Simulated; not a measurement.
# Cu8Ba2S6, r2SCAN: a self-consistent calculation at fixed positions

Program: an electronic-structure code (development build), plane waves with its own PAW datasets. The cell matches entry 1527568 of the Crystallography Open Database, at 0.988 times its volume per atom.

## Input

Lengths are in Å, energies in eV and positions fractional. Keys for the starting density, mixing and convergence are left out.

```yaml
crystal:
  lattice:
    - [4.041897, 0.0, 0.0]
    - [2.020949, -6.903663, 0.0]
    - [0.0, 0.0, -10.331119]
  atoms:
    - { symbol: Cu, position: [0.1076, 0.7848, 0.4691] }
    - { symbol: Cu, position: [0.8924, 0.2152, 0.9691] }
    - { symbol: Cu, position: [0.8924, 0.2152, 0.5309] }
    - { symbol: Cu, position: [0.1076, 0.7848, 0.0309] }
    - { symbol: Ba, position: [0.2456, 0.5088, 0.75] }
    - { symbol: Ba, position: [0.7544, 0.4912, 0.25] }
    - { symbol: S, position: [0.0684, 0.8632, 0.25] }
    - { symbol: S, position: [0.9316, 0.1368, 0.75] }
    - { symbol: S, position: [0.6492, 0.7016, 0.5536] }
    - { symbol: S, position: [0.3508, 0.2984, 0.0536] }
    - { symbol: S, position: [0.3508, 0.2984, 0.4464] }
    - { symbol: S, position: [0.6492, 0.7016, 0.9464] }
    - { symbol: Cu, position: [0.4977, 0.0046, 0.6268] }
    - { symbol: Cu, position: [0.5023, 0.9954, 0.1268] }
    - { symbol: Cu, position: [0.5023, 0.9954, 0.3732] }
    - { symbol: Cu, position: [0.4977, 0.0046, 0.8732] }
kpoints:
  mp_grid: { grid: [5, 3, 2], shift: [0.0, 0.5, 0.5] }
magnetization:
  spin_polarized: false
scf:
  occupations: { method: fermi_dirac }
  lower_state_search: "off"
hamiltonian:
  pseudopotentials: { kind: paw }
  xc: r2scan
basis:
  ecutwfc: 500
```

## Result

- Free energy: -70426.0675 eV per cell, -4401.6292 eV per atom (its zero depends on the PAW datasets)
- Energy extrapolated to zero smearing: -70426.0668 eV per cell
- Valence electrons: 208
- k-points at the start of the run: 8
- Spin: not polarised

Electrons near each atom are the smooth valence density's integral over a sphere (radii in Å: Cu 1.40, Ba 1.40, S 1.32). The spheres may overlap, only waves up to 11 Å⁻¹ are summed, and the values aren't ionic charges.

| Atom | Electrons |
|---|---|
| Cu 1 | 18.72 |
| Cu 2 | 18.72 |
| Cu 3 | 18.72 |
| Cu 4 | 18.72 |
| Ba 5 | 7.40 |
| Ba 6 | 7.40 |
| S 7 | 5.46 |
| S 8 | 5.46 |
| S 9 | 5.50 |
| S 10 | 5.50 |
| S 11 | 5.50 |
| S 12 | 5.50 |
| Cu 13 | 18.64 |
| Cu 14 | 18.64 |
| Cu 15 | 18.64 |
| Cu 16 | 18.64 |

Long-wave Fourier components of the smooth valence density, as its integral over the cell times exp(-iG·r), in electrons:

| h k l | d, Å | Re | Im |
|---|---|---|---|
| 0 1 0 | 6.904 | 72.1 | 0.00 |
| 0 1 1 | 5.740 | 15.0 | 0.00 |
| 0 1 -1 | 5.740 | -15.0 | 0.00 |
| 0 0 2 | 5.166 | 54.1 | 0.00 |
| 0 1 2 | 4.136 | 13.5 | 0.00 |
| 0 1 -2 | 4.136 | 13.5 | 0.00 |
| 1 0 0 | 3.879 | -15.9 | 0.00 |
| 1 1 0 | 3.879 | -15.9 | 0.00 |
| 1 0 1 | 3.631 | -4.44 | 0.00 |
| 1 0 -1 | 3.631 | 4.44 | 0.00 |
| 1 1 1 | 3.631 | 4.44 | 0.00 |
| 1 1 -1 | 3.631 | -4.44 | 0.00 |
| 0 2 0 | 3.452 | 2.55 | 0.00 |
| 0 2 1 | 3.274 | 16.4 | 0.00 |

This state isn't known to be the ground state.
